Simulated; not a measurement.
# Y2Se2F6Ga3Lu, r2SCAN: a self-consistent calculation at fixed positions

Program: an electronic-structure code (development build), plane waves with its own PAW datasets. The cell is a stack of two films. It was generated, and needn't be a real material.

## Input

Lengths are in Å, energies in eV and positions fractional. Keys for the starting density, mixing and convergence are left out.

```yaml
crystal:
  lattice:
    - [4.908778, 0.018379, -0.01349]
    - [0.016427, 4.383198, -0.005456]
    - [-0.032635, -0.014768, 11.975989]
  atoms:
    - { symbol: "Y", position: [0.962641, 0.057357, 0.448318] }
    - { symbol: "Y", position: [0.485169, 0.545754, 0.189595] }
    - { symbol: Se, position: [0.991712, 0.992416, 0.094208] }
    - { symbol: Se, position: [0.464017, 0.612991, 0.538251] }
    - { symbol: F, position: [0.959442, 0.645578, 0.06286] }
    - { symbol: F, position: [0.488942, 0.964879, 0.550475] }
    - { symbol: F, position: [0.182719, 0.041082, 0.2149] }
    - { symbol: F, position: [0.711839, 0.545966, 0.421968] }
    - { symbol: F, position: [0.260397, 0.538816, 0.418229] }
    - { symbol: F, position: [0.716836, 0.038943, 0.206905] }
    - { symbol: Ga, position: [0.103558, 0.428845, 0.756993] }
    - { symbol: Ga, position: [0.616478, 0.952647, 0.752873] }
    - { symbol: Ga, position: [0.611773, 0.445287, 0.897595] }
    - { symbol: Lu, position: [0.081707, 0.939303, 0.890353] }
kpoints:
  mp_grid: { grid: [4, 4, 2], shift: [0.0, 0.0, 0.0] }
magnetization:
  spin_polarized: false
scf:
  occupations: { method: methfessel_paxton, width: 0.2234 }
  lower_state_search: "off"
hamiltonian:
  pseudopotentials: { kind: paw }
  xc: r2scan
basis:
  ecutwfc: 500
```

## Result

- Free energy: -49636.7209 eV per cell, -3545.4801 eV per atom (its zero depends on the PAW datasets)
- Energy extrapolated to zero smearing: -49636.7218 eV per cell
- Valence electrons: 160
- k-points at the start of the run: 20
- Spin: not polarised

Electrons near each atom are the smooth valence density's integral over a sphere (radii in Å: Y 1.40, Se 1.40, F 0.96, Ga 1.40, Lu 1.40). The spheres may overlap, only waves up to 11 Å⁻¹ are summed, and the values aren't ionic charges.

| Atom | Electrons |
|---|---|
| Y 1 | 8.66 |
| Y 2 | 8.66 |
| Se 3 | 17.25 |
| Se 4 | 17.09 |
| F 5 | 6.97 |
| F 6 | 6.99 |
| F 7 | 6.84 |
| F 8 | 6.79 |
| F 9 | 6.81 |
| F 10 | 6.79 |
| Ga 11 | 11.90 |
| Ga 12 | 11.86 |
| Ga 13 | 11.84 |
| Lu 14 | 23.06 |

Long-wave Fourier components of the smooth valence density, as its integral over the cell times exp(-iG·r), in electrons:

| h k l | d, Å | Re | Im |
|---|---|---|---|
| 0 0 1 | 11.976 | 12.7 | 10.1 |
| 0 0 2 | 5.988 | 8.11 | 10.3 |
| 1 0 0 | 4.909 | 9.97 | -2.37 |
| 1 0 -1 | 4.551 | 30.9 | 4.75 |
| 1 0 1 | 4.533 | 37.8 | -1.83 |
| 0 1 0 | 4.383 | 14.6 | 17.3 |
| 0 1 -1 | 4.119 | 23.6 | -0.78 |
| 0 1 1 | 4.113 | 20.0 | -3.56 |
| 0 0 3 | 3.992 | -46.5 | -4.01 |
| 1 0 -2 | 3.806 | -1.57 | -9.98 |
| 1 0 2 | 3.786 | 4.42 | 9.02 |
| 0 1 -2 | 3.541 | -11.7 | 21.3 |
| 0 1 2 | 3.533 | -5.20 | 6.96 |
| 1 1 0 | 3.282 | 34.3 | -4.10 |

This state isn't known to be the ground state.
